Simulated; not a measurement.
# Y2, PBE: a self-consistent calculation at fixed positions

Program: an electronic-structure code (development build), plane waves with its own PAW datasets. The cell is strained, with displaced atoms. It was generated, and needn't be a real material.

## Input

Lengths are in Å, energies in eV and positions fractional. Keys for the starting density, mixing and convergence are left out.

```yaml
crystal:
  lattice:
    - [1.825534, 3.157554, -0.002057]
    - [-1.824268, 3.156823, -0.005243]
    - [0.005015, -0.006634, 5.758107]
  atoms:
    - { symbol: "Y", position: [0.344653, 0.353939, 0.233608] }
    - { symbol: "Y", position: [0.719216, 0.655719, 0.726602] }
kpoints:
  mp_grid: { grid: [6, 6, 3], shift: [0.5, 0.5, 0.5] }
magnetization:
  spin_polarized: false
scf:
  occupations: { method: fermi_dirac }
  lower_state_search: "off"
hamiltonian:
  pseudopotentials: { kind: paw }
  xc: pbe
basis:
  ecutwfc: 420
```

## Result

- Free energy: -7697.3870 eV per cell, -3848.6935 eV per atom (its zero depends on the PAW datasets)
- Energy extrapolated to zero smearing: -7697.3274 eV per cell
- Valence electrons: 22
- k-points at the start of the run: 54
- Spin: not polarised

Electrons near each atom are the smooth valence density's integral over a sphere (radii in Å: Y 1.40). The spheres may overlap, only waves up to 11 Å⁻¹ are summed, and the values aren't ionic charges.

| Atom | Electrons |
|---|---|
| Y 1 | 8.84 |
| Y 2 | 8.84 |

Long-wave Fourier components of the smooth valence density, as its integral over the cell times exp(-iG·r), in electrons:

| h k l | d, Å | Re | Im |
|---|---|---|---|
| 0 0 1 | 5.758 | -0.39 | -0.05 |
| 1 0 0 | 3.160 | -4.13 | 0.84 |
| 0 1 0 | 3.159 | -6.38 | 0.19 |
| 1 1 0 | 3.157 | -5.60 | 1.32 |
| 0 0 2 | 2.879 | -9.52 | -2.43 |
| 0 1 -1 | 2.773 | 7.69 | -1.21 |
| 1 1 -1 | 2.771 | -7.41 | 2.76 |
| 1 0 1 | 2.771 | -8.60 | 0.65 |
| 1 0 -1 | 2.770 | 8.32 | -2.81 |
| 0 1 1 | 2.767 | -7.49 | -0.71 |
| 1 1 1 | 2.766 | 8.07 | -0.86 |
| 0 1 -2 | 2.131 | 3.51 | -1.01 |
| 1 1 -2 | 2.130 | 3.30 | -1.72 |
| 1 0 2 | 2.129 | 2.80 | 0.14 |

This state isn't known to be the ground state.
